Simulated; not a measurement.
# Se2, PBE: a self-consistent calculation at fixed positions

Program: an electronic-structure code (development build), plane waves with its own PAW datasets. The system is an isolated atom, molecule or cluster in a periodic box.

## Input

Lengths are in Å, energies in eV and positions fractional. Keys for the starting density, mixing and convergence are left out.

```yaml
crystal:
  lattice:
    - [7.379273, 0.0, 0.0]
    - [0.0, 8.396627, 0.0]
    - [0.0, 0.0, 7.269177]
  atoms:
    - { symbol: Se, position: [0.364405, 0.530578, 0.498648] }
    - { symbol: Se, position: [0.156996, 0.243476, 0.32713] }
kpoints:
  mp_grid: { grid: [1, 1, 1], shift: [0.0, 0.0, 0.0] }
magnetization:
  spin_polarized: false
scf:
  occupations: { method: fermi_dirac }
  lower_state_search: "off"
hamiltonian:
  pseudopotentials: { kind: paw }
  xc: pbe
basis:
  ecutwfc: 420
```

## Result

- Free energy: -10933.9676 eV per cell, -5466.9838 eV per atom (its zero depends on the PAW datasets)
- Energy extrapolated to zero smearing: -10933.8241 eV per cell
- Valence electrons: 32
- k-points at the start of the run: 1
- Spin: not polarised

Electrons near each atom are the smooth valence density's integral over a sphere (radii in Å: Se 1.40). The spheres may overlap, only waves up to 11 Å⁻¹ are summed, and the values aren't ionic charges.

| Atom | Electrons |
|---|---|
| Se 1 | 14.44 |
| Se 2 | 14.44 |

Long-wave Fourier components of the smooth valence density, as its integral over the cell times exp(-iG·r), in electrons:

| h k l | d, Å | Re | Im |
|---|---|---|---|
| 0 1 0 | 8.397 | -14.2 | -12.2 |
| 1 0 0 | 7.379 | -1.58 | -23.5 |
| 0 0 1 | 7.269 | -21.6 | -13.2 |
| 1 1 0 | 5.543 | -0.38 | 0.51 |
| 1 -1 0 | 5.543 | 18.9 | 19.2 |
| 0 1 1 | 5.496 | 1.16 | 3.58 |
| 0 1 -1 | 5.496 | 25.7 | 4.20 |
| 1 0 1 | 5.179 | -4.76 | 9.14 |
| 1 0 -1 | 5.179 | 15.7 | 22.2 |
| 1 1 1 | 4.408 | -12.0 | 4.80 |
| 1 1 -1 | 4.408 | 1.31 | -13.7 |
| 1 -1 1 | 4.408 | -5.66 | -24.2 |
| 1 -1 -1 | 4.408 | -17.8 | -4.47 |
| 0 2 0 | 4.198 | -0.87 | -5.74 |

This state isn't known to be the ground state.
